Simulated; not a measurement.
# Sr4N2Br2, HSE06: a self-consistent calculation at fixed positions

Program: an electronic-structure code (development build), plane waves with its own PAW datasets. The cell is strained, with displaced atoms. It was generated, and needn't be a real material.

## Input

Lengths are in Å, energies in eV and positions fractional. Keys for the starting density, mixing and convergence are left out.

```yaml
crystal:
  lattice:
    - [5.97497, 3.401373, -0.054446]
    - [-1.997419, 3.411354, 0.028444]
    - [-0.073839, -2.256064, 7.234513]
  atoms:
    - { symbol: Sr, position: [0.127275, 0.345875, 0.68289] }
    - { symbol: Sr, position: [0.609953, 0.861135, 0.697496] }
    - { symbol: Sr, position: [0.401078, 0.171278, 0.30145] }
    - { symbol: Sr, position: [0.906125, 0.657622, 0.286374] }
    - { symbol: "N", position: [0.240261, 0.759255, 0.510006] }
    - { symbol: "N", position: [0.750151, 0.276042, 0.518667] }
    - { symbol: Br, position: [0.996751, 0.034128, 0.997337] }
    - { symbol: Br, position: [0.498527, 0.527977, 0.0178] }
kpoints:
  mp_grid: { grid: [2, 3, 2], shift: [0, 0, 0] }
magnetization:
  spin_polarized: false
scf:
  occupations: { method: fermi_dirac }
hamiltonian:
  pseudopotentials: { kind: paw }
  xc: hse06
basis:
  ecutwfc: 420
```

## Result

The hybrid ran on the mesh above. Its free energy and density were then corrected to a 3×5×3 mesh, by adding the change that a PBE run showed between the two meshes.

- Free energy: -20534.7640 eV per cell, -2566.8455 eV per atom (its zero depends on the PAW datasets)
- Valence electrons: 64
- k-points at the start of the run: 8
- Spin: not polarised

Electrons near each atom are the smooth valence density's integral over a sphere (radii in Å: Sr 1.40, N 1.02, Br 1.40). The spheres may overlap, only waves up to 11 Å⁻¹ are summed, and the values aren't ionic charges.

| Atom | Electrons |
|---|---|
| Sr 1 | 8.12 |
| Sr 2 | 8.08 |
| Sr 3 | 8.07 |
| Sr 4 | 8.06 |
| N 5 | 4.68 |
| N 6 | 4.61 |
| Br 7 | 6.19 |
| Br 8 | 6.20 |

Long-wave Fourier components of the smooth valence density, as the integral over the cell of the density times exp(-iG·r), in electrons:

| h k l | d, Å | Re | Im |
|---|---|---|---|
| 0 0 1 | 7.238 | -8.80 | -0.18 |
| 1 0 0 | 6.773 | -0.13 | -0.77 |
| 1 0 -1 | 5.432 | -0.03 | 1.40 |
| 1 0 1 | 4.570 | 0.01 | 0.83 |
| 0 1 0 | 3.827 | -0.47 | -0.70 |
| 0 1 -1 | 3.799 | 0.06 | -0.68 |
| 0 0 2 | 3.619 | -1.98 | -4.05 |
| 1 0 -2 | 3.447 | 0.40 | -0.31 |
| 1 -1 0 | 3.413 | 0.79 | 0.32 |
| 2 0 0 | 3.386 | 3.67 | -0.87 |
| 1 1 -1 | 3.365 | -0.51 | -1.10 |
| 2 0 -1 | 3.292 | -5.60 | 5.53 |
| 1 -1 1 | 3.264 | -5.61 | 0.75 |
| 1 1 0 | 3.256 | -5.20 | 0.63 |

This state isn't known to be the ground state.
